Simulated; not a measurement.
# Zn8Tm4, PBE: a self-consistent calculation at fixed positions

Program: an electronic-structure code (development build), plane waves with its own PAW datasets. The cell is strained, with displaced atoms. It was generated, and needn't be a real material.

## Input

Lengths are in Å, energies in eV and positions fractional. Keys for the starting density, mixing and convergence are left out.

```yaml
crystal:
  lattice:
    - [-2.2427, 3.518169, 3.776206]
    - [6.646469, 3.495671, 3.749151]
    - [2.225067, 3.480333, -3.751887]
  atoms:
    - { symbol: Zn, position: [0.102324, 0.084968, 0.924146] }
    - { symbol: Zn, position: [0.615278, 0.591205, 0.872436] }
    - { symbol: Zn, position: [0.52813, 0.084002, 0.252639] }
    - { symbol: Zn, position: [0.027529, 0.589061, 0.287692] }
    - { symbol: Zn, position: [0.439844, 0.397817, 0.15741] }
    - { symbol: Zn, position: [0.876807, 0.889797, 0.14762] }
    - { symbol: Zn, position: [0.879161, 0.390822, 0.6846] }
    - { symbol: Zn, position: [0.424008, 0.925704, 0.705357] }
    - { symbol: Tm, position: [0.490842, 0.27354, 0.702018] }
    - { symbol: Tm, position: [0.05189, 0.773636, 0.704905] }
    - { symbol: Tm, position: [0.986503, 0.238715, 0.290133] }
    - { symbol: Tm, position: [0.472471, 0.688529, 0.269507] }
kpoints:
  mp_grid: { grid: [4, 3, 4], shift: [0.0, 0.0, 0.5] }
magnetization:
  spin_polarized: false
scf:
  occupations: { method: fermi_dirac }
  lower_state_search: "off"
hamiltonian:
  pseudopotentials: { kind: paw }
  xc: pbe
basis:
  ecutwfc: 420
```

## Result

- Free energy: -78200.3995 eV per cell, -6516.7000 eV per atom (its zero depends on the PAW datasets)
- Energy extrapolated to zero smearing: -78199.6600 eV per cell
- Valence electrons: 188
- k-points at the start of the run: 24
- Spin: not polarised

Electrons near each atom are the smooth valence density's integral over a sphere (radii in Å: Zn 1.40, Tm 1.40). The spheres may overlap, only waves up to 11 Å⁻¹ are summed, and the values aren't ionic charges.

| Atom | Electrons |
|---|---|
| Zn 1 | 11.42 |
| Zn 2 | 11.47 |
| Zn 3 | 11.35 |
| Zn 4 | 11.42 |
| Zn 5 | 11.45 |
| Zn 6 | 11.45 |
| Zn 7 | 11.45 |
| Zn 8 | 11.32 |
| Tm 9 | 20.96 |
| Tm 10 | 20.89 |
| Tm 11 | 20.93 |
| Tm 12 | 20.97 |

Long-wave Fourier components of the smooth valence density, as its integral over the cell times exp(-iG·r), in electrons:

| h k l | d, Å | Re | Im |
|---|---|---|---|
| 0 1 0 | 7.630 | -5.13 | -2.47 |
| 1 0 0 | 5.191 | -4.24 | -2.62 |
| 0 1 1 | 5.150 | 4.48 | 8.51 |
| 1 1 0 | 5.139 | 14.6 | -4.57 |
| 0 0 1 | 5.104 | 0.24 | -6.75 |
| 1 0 -1 | 4.376 | -7.13 | 4.21 |
| 1 -1 -1 | 3.836 | -28.3 | 9.53 |
| 0 2 0 | 3.815 | -35.1 | -2.94 |
| 1 -1 0 | 3.760 | 4.73 | -11.5 |
| 1 1 -1 | 3.757 | 18.2 | -6.73 |
| 0 2 1 | 3.743 | -10.3 | -10.5 |
| 1 2 0 | 3.702 | -14.0 | 13.0 |
| 0 1 -1 | 3.690 | 5.51 | -2.36 |
| 1 1 1 | 3.499 | -2.90 | 0.35 |

This state isn't known to be the ground state.
